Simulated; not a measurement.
# As4Se6, PBE: a self-consistent calculation at fixed positions

Program: an electronic-structure code (development build), plane waves with its own PAW datasets. The cell matches entry 9017458 of the Crystallography Open Database, at 0.989 times its volume per atom.

## Input

Lengths are in Å, energies in eV and positions fractional. Keys for the starting density, mixing and convergence are left out.

```yaml
crystal:
  lattice:
    - [0.0, 3.716466, 0.0]
    - [6.660743, -1.858233, 0.0]
    - [0.808476, 0.0, -9.240917]
  atoms:
    - { symbol: As, position: [0.205, 0.41, 0.855] }
    - { symbol: As, position: [0.795, 0.59, 0.145] }
    - { symbol: As, position: [0.615, 0.23, 0.555] }
    - { symbol: As, position: [0.385, 0.77, 0.445] }
    - { symbol: Se, position: [0.032, 0.064, 0.718] }
    - { symbol: Se, position: [0.968, 0.936, 0.282] }
    - { symbol: Se, position: [0.78, 0.56, 0.663] }
    - { symbol: Se, position: [0.22, 0.44, 0.337] }
    - { symbol: Se, position: [0.375, 0.75, 0.966] }
    - { symbol: Se, position: [0.625, 0.25, 0.034] }
kpoints:
  mp_grid: { grid: [5, 3, 2], shift: [0.5, 0.5, 0.0] }
magnetization:
  spin_polarized: false
scf:
  occupations: { method: fermi_dirac }
  lower_state_search: "off"
hamiltonian:
  pseudopotentials: { kind: paw }
  xc: pbe
basis:
  ecutwfc: 420
```

## Result

- Free energy: -52239.9837 eV per cell, -5223.9984 eV per atom (its zero depends on the PAW datasets)
- Energy extrapolated to zero smearing: -52239.9807 eV per cell
- Valence electrons: 156
- k-points at the start of the run: 16
- Spin: not polarised

Electrons near each atom are the smooth valence density's integral over a sphere (radii in Å: As 1.40, Se 1.40). The spheres may overlap, only waves up to 11 Å⁻¹ are summed, and the values aren't ionic charges.

| Atom | Electrons |
|---|---|
| As 1 | 13.89 |
| As 2 | 13.89 |
| As 3 | 13.85 |
| As 4 | 13.85 |
| Se 5 | 14.92 |
| Se 6 | 14.92 |
| Se 7 | 14.99 |
| Se 8 | 14.99 |
| Se 9 | 14.94 |
| Se 10 | 14.94 |

Long-wave Fourier components of the smooth valence density, as the integral over the cell of the density times exp(-iG·r), in electrons:

| h k l | d, Å | Re | Im |
|---|---|---|---|
| 0 0 1 | 9.241 | -1.42 | 0.00 |
| 0 1 0 | 6.635 | -19.7 | 0.00 |
| 0 1 1 | 5.627 | 7.63 | 0.00 |
| 0 1 -1 | 5.180 | -23.3 | 0.00 |
| 0 0 2 | 4.620 | 0.34 | 0.00 |
| 0 1 2 | 3.957 | -12.0 | 0.00 |
| 0 1 -2 | 3.646 | 5.00 | 0.00 |
| 1 0 0 | 3.579 | 0.70 | 0.00 |
| 1 -1 0 | 3.579 | 0.70 | 0.00 |
| 1 0 1 | 3.364 | -4.18 | 0.00 |
| 1 -1 -1 | 3.364 | -4.18 | 0.00 |
| 0 2 0 | 3.318 | -1.77 | 0.00 |
| 1 0 -1 | 3.311 | -4.15 | 0.00 |
| 1 -1 1 | 3.311 | -4.15 | 0.00 |

This state isn't known to be the ground state.
